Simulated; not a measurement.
# K2CuClO2, r2SCAN: a self-consistent calculation at fixed positions

Program: an electronic-structure code (development build), plane waves with its own PAW datasets. The cell is a known structure type with other elements put in, at an estimated volume. It was generated, and needn't be a real material.

## Input

Lengths are in Å, energies in eV and positions fractional. Keys for the starting density, mixing and convergence are left out.

```yaml
crystal:
  lattice:
    - [2.147089, 3.718865, 0.0]
    - [-2.147089, 3.718865, 0.0]
    - [0.0, -2.479244, 9.590731]
  atoms:
    - { symbol: K, position: [0.255, 0.255, 0.765] }
    - { symbol: K, position: [0.745, 0.745, 0.235] }
    - { symbol: Cu, position: [0.5, 0.5, 0.5] }
    - { symbol: Cl, position: [0.0, 0.0, 0.0] }
    - { symbol: O, position: [0.437, 0.437, 0.311] }
    - { symbol: O, position: [0.563, 0.563, 0.689] }
kpoints:
  mp_grid: { grid: [5, 5, 2], shift: [0.0, 0.0, 0.0] }
magnetization:
  spin_polarized: false
scf:
  occupations: { method: fermi_dirac, width: 0.0241 }
  lower_state_search: "off"
hamiltonian:
  pseudopotentials: { kind: paw }
  xc: r2scan
basis:
  ecutwfc: 500
```

## Result

- Free energy: -11937.0226 eV per cell, -1989.5038 eV per atom (its zero depends on the PAW datasets)
- Energy extrapolated to zero smearing: -11936.9997 eV per cell
- Valence electrons: 56
- k-points at the start of the run: 18
- Spin: not polarised

Electrons near each atom are the smooth valence density's integral over a sphere (radii in Å: K 1.40, Cu 1.40, Cl 1.28, O 0.95). The spheres may overlap, only waves up to 11 Å⁻¹ are summed, and the values aren't ionic charges.

| Atom | Electrons |
|---|---|
| K 1 | 7.87 |
| K 2 | 7.87 |
| Cu 3 | 18.97 |
| Cl 4 | 6.12 |
| O 5 | 5.50 |
| O 6 | 5.50 |

Long-wave Fourier components of the smooth valence density, as its integral over the cell times exp(-iG·r), in electrons:

| h k l | d, Å | Re | Im |
|---|---|---|---|
| 0 0 1 | 9.591 | -14.4 | 0.00 |
| 0 0 2 | 4.795 | 0.83 | 0.00 |
| 0 1 0 | 3.688 | -20.8 | 0.00 |
| 1 0 0 | 3.688 | -20.8 | 0.00 |
| 1 1 -1 | 3.688 | -20.8 | 0.00 |
| 0 1 -1 | 3.600 | 15.2 | 0.00 |
| 1 0 -1 | 3.600 | 15.2 | 0.00 |
| 1 1 0 | 3.600 | 15.2 | 0.00 |
| 0 1 1 | 3.304 | 29.8 | 0.00 |
| 1 0 1 | 3.304 | 29.8 | 0.00 |
| 1 1 -2 | 3.304 | 29.8 | 0.00 |
| 0 0 3 | 3.197 | -5.42 | 0.00 |
| 0 1 -2 | 3.123 | -8.94 | 0.00 |
| 1 0 -2 | 3.123 | -8.94 | 0.00 |

This state isn't known to be the ground state.
